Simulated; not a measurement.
# Zn4Se2Mg2Ag4, PBE: a self-consistent calculation at fixed positions

Program: an electronic-structure code (development build), plane waves with its own PAW datasets. The cell is a stack of two films. It was generated, and needn't be a real material.

## Input

Lengths are in Å, energies in eV and positions fractional. Keys for the starting density, mixing and convergence are left out.

```yaml
crystal:
  lattice:
    - [4.260226, -0.006168, 1.1e-05]
    - [2.124772, 3.671382, 0.016807]
    - [3.8e-05, 0.066953, 14.703395]
  atoms:
    - { symbol: Zn, position: [0.455849, 0.247845, 0.064397] }
    - { symbol: Zn, position: [0.787052, 0.621242, 0.261484] }
    - { symbol: Se, position: [0.833163, 0.562077, 0.130345] }
    - { symbol: Se, position: [0.09431, 0.942011, 0.307587] }
    - { symbol: Mg, position: [0.843568, 0.45293, 0.459439] }
    - { symbol: Mg, position: [0.493295, 0.064657, 0.732398] }
    - { symbol: Zn, position: [0.161686, 0.668636, 0.60645] }
    - { symbol: Zn, position: [0.901448, 0.335837, 0.874149] }
    - { symbol: Ag, position: [0.476123, 0.050427, 0.513605] }
    - { symbol: Ag, position: [0.204614, 0.672184, 0.791743] }
    - { symbol: Ag, position: [0.838939, 0.352132, 0.678811] }
    - { symbol: Ag, position: [0.50944, 0.01218, 0.940108] }
kpoints:
  mp_grid: { grid: [5, 5, 2], shift: [0.0, 0.5, 0.0] }
magnetization:
  spin_polarized: false
scf:
  occupations: { method: gaussian, width: 0.1924 }
  lower_state_search: "off"
hamiltonian:
  pseudopotentials: { kind: paw }
  xc: pbe
basis:
  ecutwfc: 420
```

## Result

- Free energy: -58421.2277 eV per cell, -4868.4356 eV per atom (its zero depends on the PAW datasets)
- Energy extrapolated to zero smearing: -58421.1954 eV per cell
- Valence electrons: 176
- k-points at the start of the run: 26
- Spin: not polarised

Electrons near each atom are the smooth valence density's integral over a sphere (radii in Å: Zn 1.40, Se 1.40, Mg 1.40, Ag 1.40). The spheres may overlap, only waves up to 11 Å⁻¹ are summed, and the values aren't ionic charges.

| Atom | Electrons |
|---|---|
| Zn 1 | 11.68 |
| Zn 2 | 11.96 |
| Se 3 | 15.46 |
| Se 4 | 15.03 |
| Mg 5 | 9.05 |
| Mg 6 | 9.40 |
| Zn 7 | 11.32 |
| Zn 8 | 11.31 |
| Ag 9 | 18.16 |
| Ag 10 | 18.25 |
| Ag 11 | 18.29 |
| Ag 12 | 18.40 |

Long-wave Fourier components of the smooth valence density, as its integral over the cell times exp(-iG·r), in electrons:

| h k l | d, Å | Re | Im |
|---|---|---|---|
| 0 0 1 | 14.703 | -0.82 | 23.6 |
| 0 0 2 | 7.351 | -9.98 | -4.57 |
| 0 0 3 | 4.901 | -3.53 | 4.39 |
| 1 0 0 | 3.690 | 1.74 | 10.8 |
| 1 1 0 | 3.681 | -25.2 | -11.1 |
| 0 0 4 | 3.676 | 9.83 | -5.81 |
| 0 1 0 | 3.674 | -3.39 | -3.42 |
| 1 0 -1 | 3.583 | -25.2 | 13.1 |
| 1 0 1 | 3.575 | 3.52 | -3.93 |
| 1 1 1 | 3.575 | -22.4 | 15.4 |
| 0 1 1 | 3.572 | 9.22 | -6.16 |
| 1 1 -1 | 3.567 | -0.26 | -3.37 |
| 0 1 -1 | 3.557 | -15.0 | -4.25 |
| 1 0 -2 | 3.304 | -44.7 | -2.24 |

This state isn't known to be the ground state.
